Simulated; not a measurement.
# Ru2I6Sr2, PBE: a self-consistent calculation at fixed positions

Program: an electronic-structure code (development build), plane waves with its own PAW datasets. The cell is a known structure type with other elements put in, at an estimated volume. It was generated, and needn't be a real material.

## Input

Lengths are in Å, energies in eV and positions fractional. Keys for the starting density, mixing and convergence are left out.

```yaml
crystal:
  lattice:
    - [0.0, 8.004256, 0.0]
    - [8.004256, 0.0, 0.0]
    - [4.002128, 4.002128, -5.841832]
  atoms:
    - { symbol: Ru, position: [0.0, 0.0, 0.0] }
    - { symbol: Ru, position: [0.5, 0.5, 0.0] }
    - { symbol: I, position: [0.2258, 0.2258, 0.0] }
    - { symbol: I, position: [0.2258, 0.7742, 0.0] }
    - { symbol: I, position: [0.7742, 0.7742, 0.0] }
    - { symbol: I, position: [0.7742, 0.2258, 0.0] }
    - { symbol: I, position: [0.7139, 0.7139, 0.5722] }
    - { symbol: I, position: [0.2861, 0.2861, 0.4278] }
    - { symbol: Sr, position: [0.75, 0.25, 0.5] }
    - { symbol: Sr, position: [0.25, 0.75, 0.5] }
kpoints:
  mp_grid: { grid: [3, 3, 3], shift: [0.0, 0.0, 0.5] }
magnetization:
  spin_polarized: false
scf:
  occupations: { method: fermi_dirac }
  lower_state_search: "off"
hamiltonian:
  pseudopotentials: { kind: paw }
  xc: pbe
basis:
  ecutwfc: 420
```

## Result

- Free energy: -63925.3011 eV per cell, -6392.5301 eV per atom (its zero depends on the PAW datasets)
- Energy extrapolated to zero smearing: -63925.1333 eV per cell
- Valence electrons: 154
- k-points at the start of the run: 6
- Spin: not polarised

Electrons near each atom are the smooth valence density's integral over a sphere (radii in Å: Ru 1.40, I 1.40, Sr 1.40). The spheres may overlap, only waves up to 11 Å⁻¹ are summed, and the values aren't ionic charges.

| Atom | Electrons |
|---|---|
| Ru 1 | 15.28 |
| Ru 2 | 15.05 |
| I 3 | 15.14 |
| I 4 | 15.14 |
| I 5 | 15.14 |
| I 6 | 15.14 |
| I 7 | 15.16 |
| I 8 | 15.16 |
| Sr 9 | 7.84 |
| Sr 10 | 7.84 |

Long-wave Fourier components of the smooth valence density, as its integral over the cell times exp(-iG·r), in electrons:

| h k l | d, Å | Re | Im |
|---|---|---|---|
| 0 1 0 | 6.603 | 2.35 | 0.00 |
| 0 1 1 | 6.603 | 2.35 | 0.00 |
| 1 0 0 | 6.603 | 2.35 | 0.00 |
| 1 0 1 | 6.603 | 2.35 | 0.00 |
| 0 0 1 | 5.842 | 45.0 | 0.00 |
| 1 1 1 | 5.660 | 43.1 | 0.00 |
| 1 -1 0 | 5.660 | 43.1 | 0.00 |
| 1 1 0 | 4.065 | 14.5 | 0.00 |
| 1 1 2 | 4.065 | 14.5 | 0.00 |
| 1 -1 1 | 4.065 | 14.5 | 0.00 |
| 1 -1 -1 | 4.065 | 14.5 | 0.00 |
| 0 2 1 | 4.002 | 13.0 | 0.00 |
| 2 0 1 | 4.002 | 13.0 | 0.00 |
| 0 1 2 | 3.502 | 21.3 | 0.00 |

This state isn't known to be the ground state.
